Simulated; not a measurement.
# K2Zn2P2, r2SCAN50: a self-consistent calculation at fixed positions

Program: an electronic-structure code (development build), plane waves with its own PAW datasets. The cell is a known structure type with other elements put in, at an estimated volume. It was generated, and needn't be a real material.

## Input

Lengths are in Å, energies in eV and positions fractional. Keys for the starting density, mixing and convergence are left out.

```yaml
crystal:
  lattice:
    - [4.212833, 0.0, 0.0]
    - [-2.106417, 3.648423, 0.0]
    - [0.0, 0.0, 10.192468]
  atoms:
    - { symbol: K, position: [0.0, 0.0, 0.0] }
    - { symbol: K, position: [0.0, 0.0, 0.5] }
    - { symbol: Zn, position: [0.3333, 0.6667, 0.75] }
    - { symbol: Zn, position: [0.6666, 0.3333, 0.25] }
    - { symbol: P, position: [0.3333, 0.6667, 0.25] }
    - { symbol: P, position: [0.6666, 0.3333, 0.75] }
kpoints:
  mp_grid: { grid: [3, 3, 1], shift: [0, 0, 0] }
magnetization:
  spin_polarized: false
scf:
  occupations: { method: gaussian, width: 0.1238 }
hamiltonian:
  pseudopotentials: { kind: paw }
  xc: r2scan50
basis:
  ecutwfc: 500
```

## Result

The hybrid ran on the mesh above. Its free energy and density were then corrected to a 5×5×2 mesh, by adding the change that an r2SCAN run showed between the two meshes.

- Free energy: -11251.2554 eV per cell, -1875.2092 eV per atom (its zero depends on the PAW datasets)
- Valence electrons: 52
- k-points at the start of the run: 4
- Spin: not polarised

Electrons near each atom are the smooth valence density's integral over a sphere (radii in Å: K 1.40, Zn 1.40, P 1.39). The spheres may overlap, only waves up to 11 Å⁻¹ are summed, and the values aren't ionic charges.

| Atom | Electrons |
|---|---|
| K 1 | 7.79 |
| K 2 | 7.79 |
| Zn 3 | 11.25 |
| Zn 4 | 11.25 |
| P 5 | 4.49 |
| P 6 | 4.49 |

Long-wave Fourier components of the smooth valence density, as its integral over the cell times exp(-iG·r), in electrons:

| h k l | d, Å | Re | Im |
|---|---|---|---|
| 0 0 2 | 5.096 | -14.2 | 0.00 |
| 0 1 0 | 3.648 | -0.12 | 0.00 |
| 1 0 0 | 3.648 | -0.12 | 0.00 |
| 1 -1 0 | 3.648 | -0.12 | 0.00 |
| 0 1 1 | 3.435 | -11.4 | 0.00 |
| 0 1 -1 | 3.435 | 11.4 | 0.00 |
| 1 0 1 | 3.435 | 11.4 | 0.00 |
| 1 0 -1 | 3.435 | -11.4 | 0.00 |
| 1 -1 1 | 3.435 | -11.4 | 0.00 |
| 1 -1 -1 | 3.435 | 11.4 | 0.00 |
| 0 1 2 | 2.967 | 20.1 | 0.00 |
| 0 1 -2 | 2.967 | 20.1 | 0.00 |
| 1 0 2 | 2.967 | 20.2 | 0.00 |
| 1 0 -2 | 2.967 | 20.2 | 0.00 |

This state isn't known to be the ground state.
